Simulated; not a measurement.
# HgAs2O8Nd2F2, PBE: a self-consistent calculation at fixed positions

Program: an electronic-structure code (development build), plane waves with its own PAW datasets. The cell is a stack of two films. It was generated, and needn't be a real material.

## Input

Lengths are in Å, energies in eV and positions fractional. Keys for the starting density, mixing and convergence are left out.

```yaml
crystal:
  lattice:
    - [6.990393, 0.005701, -0.157923]
    - [-1.414913, 4.392823, 0.007172]
    - [-0.16019, -0.042038, 7.108835]
  atoms:
    - { symbol: Hg, position: [0.90476, 0.881515, 0.237523] }
    - { symbol: As, position: [0.313268, 0.620197, 0.187598] }
    - { symbol: As, position: [0.482203, 0.225168, 0.362505] }
    - { symbol: O, position: [0.504834, 0.044334, 0.124293] }
    - { symbol: O, position: [0.730328, 0.218968, 0.413312] }
    - { symbol: O, position: [0.574346, 0.552995, 0.181134] }
    - { symbol: O, position: [0.118556, 0.561155, 0.089509] }
    - { symbol: O, position: [0.31558, 0.826899, 0.394537] }
    - { symbol: O, position: [0.234627, 0.238113, 0.287998] }
    - { symbol: O, position: [0.922864, 0.600637, 0.690804] }
    - { symbol: O, position: [0.237287, 0.252211, 0.585545] }
    - { symbol: Nd, position: [0.308269, 0.761452, 0.738941] }
    - { symbol: Nd, position: [0.818646, 0.495028, 0.954675] }
    - { symbol: F, position: [0.674225, 0.93449, 0.799009] }
    - { symbol: F, position: [0.44413, 0.347958, 0.909106] }
kpoints:
  mp_grid: { grid: [3, 4, 3], shift: [0.0, 0.5, 0.0] }
magnetization:
  spin_polarized: false
scf:
  occupations: { method: fermi_dirac }
  lower_state_search: "off"
hamiltonian:
  pseudopotentials: { kind: paw }
  xc: pbe
basis:
  ecutwfc: 420
```

## Result

- Free energy: -44333.0568 eV per cell, -2955.5371 eV per atom (its zero depends on the PAW datasets)
- Energy extrapolated to zero smearing: -44332.5028 eV per cell
- Valence electrons: 140
- k-points at the start of the run: 18
- Spin: not polarised

Electrons near each atom are the smooth valence density's integral over a sphere (radii in Å: Hg 1.40, As 1.40, O 0.95, Nd 1.40, F 0.96). The spheres may overlap, only waves up to 11 Å⁻¹ are summed, and the values aren't ionic charges.

| Atom | Electrons |
|---|---|
| Hg 1 | 18.56 |
| As 2 | 17.02 |
| As 3 | 15.56 |
| O 4 | 5.63 |
| O 5 | 5.56 |
| O 6 | 5.68 |
| O 7 | 6.20 |
| O 8 | 5.84 |
| O 9 | 5.78 |
| O 10 | 5.51 |
| O 11 | 5.40 |
| Nd 12 | 11.30 |
| Nd 13 | 11.72 |
| F 14 | 6.65 |
| F 15 | 6.67 |

Long-wave Fourier components of the smooth valence density, as its integral over the cell times exp(-iG·r), in electrons:

| h k l | d, Å | Re | Im |
|---|---|---|---|
| 0 0 1 | 7.103 | 9.38 | -31.7 |
| 1 0 0 | 6.650 | -15.8 | -9.54 |
| 1 0 -1 | 4.971 | 7.47 | 5.12 |
| 1 0 1 | 4.746 | -1.86 | 12.4 |
| 0 1 0 | 4.394 | -6.97 | 7.73 |
| 1 -1 0 | 4.325 | -4.43 | -10.2 |
| 0 1 -1 | 3.756 | -13.7 | 18.8 |
| 1 -1 -1 | 3.725 | 1.00 | 18.2 |
| 0 1 1 | 3.717 | -18.5 | 7.38 |
| 1 -1 1 | 3.663 | -2.29 | -9.72 |
| 0 0 2 | 3.551 | -30.0 | 3.12 |
| 2 0 0 | 3.325 | -7.88 | 27.6 |
| 1 1 0 | 3.238 | 0.41 | 26.4 |
| 1 0 -2 | 3.195 | 10.1 | 19.2 |

This state isn't known to be the ground state.
